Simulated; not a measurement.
# Sr2MoFeO5, r2SCAN: a self-consistent calculation at fixed positions

Program: an electronic-structure code (development build), plane waves with its own PAW datasets. The cell is a crystal's, with a point defect. It was generated, and needn't be a real material.

## Input

Lengths are in Å, energies in eV and positions fractional. Keys for the starting density, mixing and convergence are left out.

```yaml
crystal:
  lattice:
    - [0.010488, 5.622192, -0.01365]
    - [5.592963, 0.010488, 0.021861]
    - [2.786215, 2.826024, -3.96903]
  atoms:
    - { symbol: Sr, position: [0.74951, 0.256037, 0.499494] }
    - { symbol: Sr, position: [0.227001, 0.778815, 0.489764] }
    - { symbol: Mo, position: [0.516229, 0.45708, 0.995508] }
    - { symbol: Fe, position: [0.009501, 0.034671, 0.976314] }
    - { symbol: O, position: [0.235137, 0.178931, 0.563519] }
    - { symbol: O, position: [0.741704, 0.754371, 0.488401] }
    - { symbol: O, position: [0.265555, 0.237785, 0.022216] }
    - { symbol: O, position: [0.726367, 0.805518, 0.018077] }
    - { symbol: O, position: [0.73793, 0.224929, 0.066617] }
kpoints:
  mp_grid: { grid: [4, 4, 5], shift: [0.5, 0.0, 0.5] }
magnetization:
  spin_polarized: false
scf:
  occupations: { method: fermi_dirac, width: 0.025 }
  lower_state_search: "off"
hamiltonian:
  pseudopotentials: { kind: paw }
  xc: r2scan
basis:
  ecutwfc: 500
```

## Result

- Free energy: -19410.7330 eV per cell, -2156.7481 eV per atom (its zero depends on the PAW datasets)
- Energy extrapolated to zero smearing: -19410.7293 eV per cell
- Valence electrons: 80
- k-points at the start of the run: 40
- Spin: not polarised

Electrons near each atom are the smooth valence density's integral over a sphere (radii in Å: Sr 1.40, Mo 1.40, Fe 1.40, O 0.95). The spheres may overlap, only waves up to 11 Å⁻¹ are summed, and the values aren't ionic charges.

| Atom | Electrons |
|---|---|
| Sr 1 | 8.04 |
| Sr 2 | 8.07 |
| Mo 3 | 13.40 |
| Fe 4 | 17.08 |
| O 5 | 5.79 |
| O 6 | 5.68 |
| O 7 | 5.84 |
| O 8 | 5.66 |
| O 9 | 5.83 |

Long-wave Fourier components of the smooth valence density, as its integral over the cell times exp(-iG·r), in electrons:

| h k l | d, Å | Re | Im |
|---|---|---|---|
| 1 0 1 | 4.600 | 4.36 | 6.90 |
| 0 1 0 | 4.590 | 9.78 | -10.7 |
| 1 0 0 | 4.579 | 2.59 | 5.73 |
| 0 1 1 | 4.557 | 3.78 | -9.48 |
| 0 0 1 | 3.973 | 15.1 | -0.06 |
| 1 1 1 | 3.973 | 15.3 | 2.94 |
| 1 -1 0 | 3.958 | 24.2 | -3.03 |
| 1 -1 1 | 2.817 | 22.2 | 7.41 |
| 1 1 0 | 2.812 | 13.8 | -2.47 |
| 2 0 1 | 2.811 | 22.2 | 2.20 |
| 1 1 2 | 2.806 | 13.4 | 3.07 |
| 0 2 1 | 2.796 | 21.1 | 4.88 |
| 1 -1 -1 | 2.791 | 20.7 | -0.77 |
| 0 1 -1 | 2.401 | 3.29 | -9.36 |

This state isn't known to be the ground state.
